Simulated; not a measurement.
# Tm2Si2O7, PBE: a self-consistent calculation at fixed positions

Program: an electronic-structure code (development build), plane waves with its own PAW datasets. The cell is strained, with displaced atoms. It was generated, and needn't be a real material.

## Input

Lengths are in Å, energies in eV and positions fractional. Keys for the starting density, mixing and convergence are left out.

```yaml
crystal:
  lattice:
    - [3.425792, 4.456596, 0.021723]
    - [3.428182, -4.458426, 0.001435]
    - [0.947342, -0.010724, -4.557183]
  atoms:
    - { symbol: Tm, position: [0.709177, 0.320139, 0.459705] }
    - { symbol: Tm, position: [0.302171, 0.685531, 0.527113] }
    - { symbol: Si, position: [0.232885, 0.21145, 0.094642] }
    - { symbol: Si, position: [0.780774, 0.785459, 0.911892] }
    - { symbol: O, position: [0.397228, 0.397301, 0.76791] }
    - { symbol: O, position: [0.622037, 0.613824, 0.209254] }
    - { symbol: O, position: [0.968197, 0.977608, 0.967999] }
    - { symbol: O, position: [0.364581, 0.100044, 0.268298] }
    - { symbol: O, position: [0.923867, 0.600227, 0.718069] }
    - { symbol: O, position: [0.619203, 0.905232, 0.732417] }
    - { symbol: O, position: [0.071639, 0.368728, 0.286054] }
kpoints:
  mp_grid: { grid: [4, 4, 4], shift: [0.0, 0.0, 0.5] }
magnetization:
  spin_polarized: false
scf:
  occupations: { method: fermi_dirac }
  lower_state_search: "off"
hamiltonian:
  pseudopotentials: { kind: paw }
  xc: pbe
basis:
  ecutwfc: 420
```

## Result

- Free energy: -31076.2161 eV per cell, -2825.1106 eV per atom (its zero depends on the PAW datasets)
- Energy extrapolated to zero smearing: -31075.7299 eV per cell
- Valence electrons: 96
- k-points at the start of the run: 32
- Spin: not polarised

Electrons near each atom are the smooth valence density's integral over a sphere (radii in Å: Tm 1.40, Si 1.40, O 0.95). The spheres may overlap, only waves up to 11 Å⁻¹ are summed, and the values aren't ionic charges.

| Atom | Electrons |
|---|---|
| Tm 1 | 21.07 |
| Tm 2 | 21.02 |
| Si 3 | 7.25 |
| Si 4 | 8.90 |
| O 5 | 5.82 |
| O 6 | 5.90 |
| O 7 | 6.05 |
| O 8 | 6.07 |
| O 9 | 5.80 |
| O 10 | 5.91 |
| O 11 | 5.85 |

Long-wave Fourier components of the smooth valence density, as its integral over the cell times exp(-iG·r), in electrons:

| h k l | d, Å | Re | Im |
|---|---|---|---|
| 1 0 0 | 5.365 | -11.4 | 1.82 |
| 0 1 0 | 5.363 | -17.4 | 0.46 |
| 0 0 1 | 4.560 | -29.6 | -0.29 |
| 1 -1 0 | 4.457 | -13.7 | 0.58 |
| 0 1 1 | 3.792 | 4.20 | 1.87 |
| 1 0 1 | 3.780 | 12.5 | 2.00 |
| 1 1 0 | 3.358 | 18.0 | -1.55 |
| 1 0 -1 | 3.233 | 11.5 | 1.23 |
| 0 1 -1 | 3.225 | 30.7 | 0.20 |
| 1 -1 -1 | 3.195 | 38.7 | -1.37 |
| 1 -1 1 | 3.180 | 27.2 | 0.08 |
| 1 1 1 | 3.006 | -38.9 | 3.11 |
| 2 -1 0 | 2.718 | 18.4 | -0.26 |
| 1 -2 0 | 2.717 | 25.8 | 0.32 |

This state isn't known to be the ground state.
